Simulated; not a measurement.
# Ru2Zn6, r2SCAN: a self-consistent calculation at fixed positions

Program: an electronic-structure code (development build), plane waves with its own PAW datasets. The cell is a crystal's, with a point defect. It was generated, and needn't be a real material.

## Input

Lengths are in Å, energies in eV and positions fractional. Keys for the starting density, mixing and convergence are left out.

```yaml
crystal:
  lattice:
    - [-0.003153, 3.7144, 0.00486]
    - [3.703535, -0.003153, 0.002345]
    - [1.845354, 1.845598, -7.630338]
  atoms:
    - { symbol: Ru, position: [0.109578, 0.107468, 0.759782] }
    - { symbol: Zn, position: [0.878265, 0.895426, 0.234379] }
    - { symbol: Zn, position: [0.515051, 0.987845, 0.001428] }
    - { symbol: Zn, position: [0.009753, 0.490697, 0.001868] }
    - { symbol: Ru, position: [0.742596, 0.251636, 0.494227] }
    - { symbol: Zn, position: [0.245166, 0.747156, 0.50483] }
    - { symbol: Zn, position: [0.623636, 0.598201, 0.756204] }
    - { symbol: Zn, position: [0.377903, 0.377649, 0.281832] }
kpoints:
  mp_grid: { grid: [5, 5, 3], shift: [0.0, 0.0, 0.0] }
magnetization:
  spin_polarized: false
scf:
  occupations: { method: fermi_dirac }
  lower_state_search: "off"
hamiltonian:
  pseudopotentials: { kind: paw }
  xc: r2scan
basis:
  ecutwfc: 500
```

## Result

- Free energy: -31735.2022 eV per cell, -3966.9003 eV per atom (its zero depends on the PAW datasets)
- Energy extrapolated to zero smearing: -31735.1100 eV per cell
- Valence electrons: 104
- k-points at the start of the run: 38
- Spin: not polarised

Electrons near each atom are the smooth valence density's integral over a sphere (radii in Å: Ru 1.40, Zn 1.40). The spheres may overlap, only waves up to 11 Å⁻¹ are summed, and the values aren't ionic charges.

| Atom | Electrons |
|---|---|
| Ru 1 | 15.35 |
| Zn 2 | 11.59 |
| Zn 3 | 11.67 |
| Zn 4 | 11.63 |
| Ru 5 | 15.35 |
| Zn 6 | 11.71 |
| Zn 7 | 11.70 |
| Zn 8 | 11.72 |

Long-wave Fourier components of the smooth valence density, as the integral over the cell of the density times exp(-iG·r), in electrons:

| h k l | d, Å | Re | Im |
|---|---|---|---|
| 0 0 1 | 7.634 | -3.30 | 3.33 |
| 0 0 2 | 3.817 | 0.99 | 3.98 |
| 1 0 0 | 3.611 | 1.88 | 1.64 |
| 1 0 1 | 3.607 | 3.96 | 2.01 |
| 0 1 0 | 3.600 | 1.60 | -4.24 |
| 0 1 1 | 3.598 | 2.85 | 4.19 |
| 1 0 -1 | 3.004 | 1.34 | -0.76 |
| 1 0 2 | 2.997 | 0.52 | -1.82 |
| 0 1 -1 | 2.996 | 2.45 | 2.89 |
| 0 1 2 | 2.993 | 3.09 | -2.81 |
| 1 -1 0 | 2.625 | 0.03 | 1.16 |
| 1 1 1 | 2.620 | -0.37 | -0.34 |
| 0 0 3 | 2.545 | -0.79 | -2.70 |
| 1 -1 -1 | 2.483 | -1.57 | 2.05 |

This state isn't known to be the ground state.
